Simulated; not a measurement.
# Se4Yb2, r2SCANh: a self-consistent calculation at fixed positions

Program: an electronic-structure code (development build), plane waves with its own PAW datasets. The cell is a known structure type with other elements put in, at an estimated volume. It was generated, and needn't be a real material.

## Input

Lengths are in Å, energies in eV and positions fractional. Keys for the starting density, mixing and convergence are left out.

```yaml
crystal:
  lattice:
    - [0.0, 4.968352, 0.0]
    - [4.873249, -2.484176, 0.0]
    - [-0.388648, 2.484176, -8.297566]
  atoms:
    - { symbol: Se, position: [0.807, 0.8, 0.48] }
    - { symbol: Se, position: [0.487, 0.7, 0.02] }
    - { symbol: Se, position: [0.193, 0.2, 0.52] }
    - { symbol: Se, position: [0.513, 0.3, 0.98] }
    - { symbol: Yb, position: [0.1442, 0.75, 0.75] }
    - { symbol: Yb, position: [0.8558, 0.25, 0.25] }
kpoints:
  mp_grid: { grid: [3, 2, 1], shift: [0, 0, 0] }
magnetization:
  spin_polarized: false
scf:
  occupations: { method: fermi_dirac }
hamiltonian:
  pseudopotentials: { kind: paw }
  xc: r2scanh
total_charge: 2
basis:
  ecutwfc: 500
```

## Result

The hybrid ran on the mesh above. Its free energy and density were then corrected to a 4×4×2 mesh, by adding the change that an r2SCAN run showed between the two meshes.

- Free energy: -49538.0484 eV per cell, -8256.3414 eV per atom (its zero depends on the PAW datasets)
- Valence electrons: 110
- k-points at the start of the run: 4
- Spin: not polarised

Electrons near each atom are the smooth valence density's integral over a sphere (radii in Å: Se 1.40, Yb 1.40). The spheres may overlap, only waves up to 11 Å⁻¹ are summed, and the values aren't ionic charges.

| Atom | Electrons |
|---|---|
| Se 1 | 14.95 |
| Se 2 | 14.95 |
| Se 3 | 14.95 |
| Se 4 | 14.95 |
| Yb 5 | 21.67 |
| Yb 6 | 21.67 |

Long-wave Fourier components of the smooth valence density, as its integral over the cell times exp(-iG·r), in electrons:

| h k l | d, Å | Re | Im |
|---|---|---|---|
| 1 0 0 | 4.299 | 6.93 | 0.00 |
| 1 -1 1 | 4.299 | 6.91 | 0.00 |
| 0 1 -1 | 4.287 | 16.3 | 0.00 |
| 1 0 1 | 4.253 | -1.63 | 0.00 |
| 1 -1 0 | 4.253 | 1.62 | 0.00 |
| 0 0 2 | 4.149 | 11.6 | 0.00 |
| 0 1 1 | 4.115 | -47.4 | 0.00 |
| 1 -1 2 | 3.492 | 61.9 | 0.00 |
| 1 0 -1 | 3.492 | -61.9 | 0.00 |
| 1 0 2 | 3.420 | -42.1 | 0.00 |
| 1 -1 -1 | 3.420 | -42.1 | 0.00 |
| 1 1 0 | 2.698 | 16.1 | 0.00 |
| 1 -2 1 | 2.698 | -16.1 | 0.00 |
| 1 0 -2 | 2.683 | -26.3 | 0.00 |

This state isn't known to be the ground state.
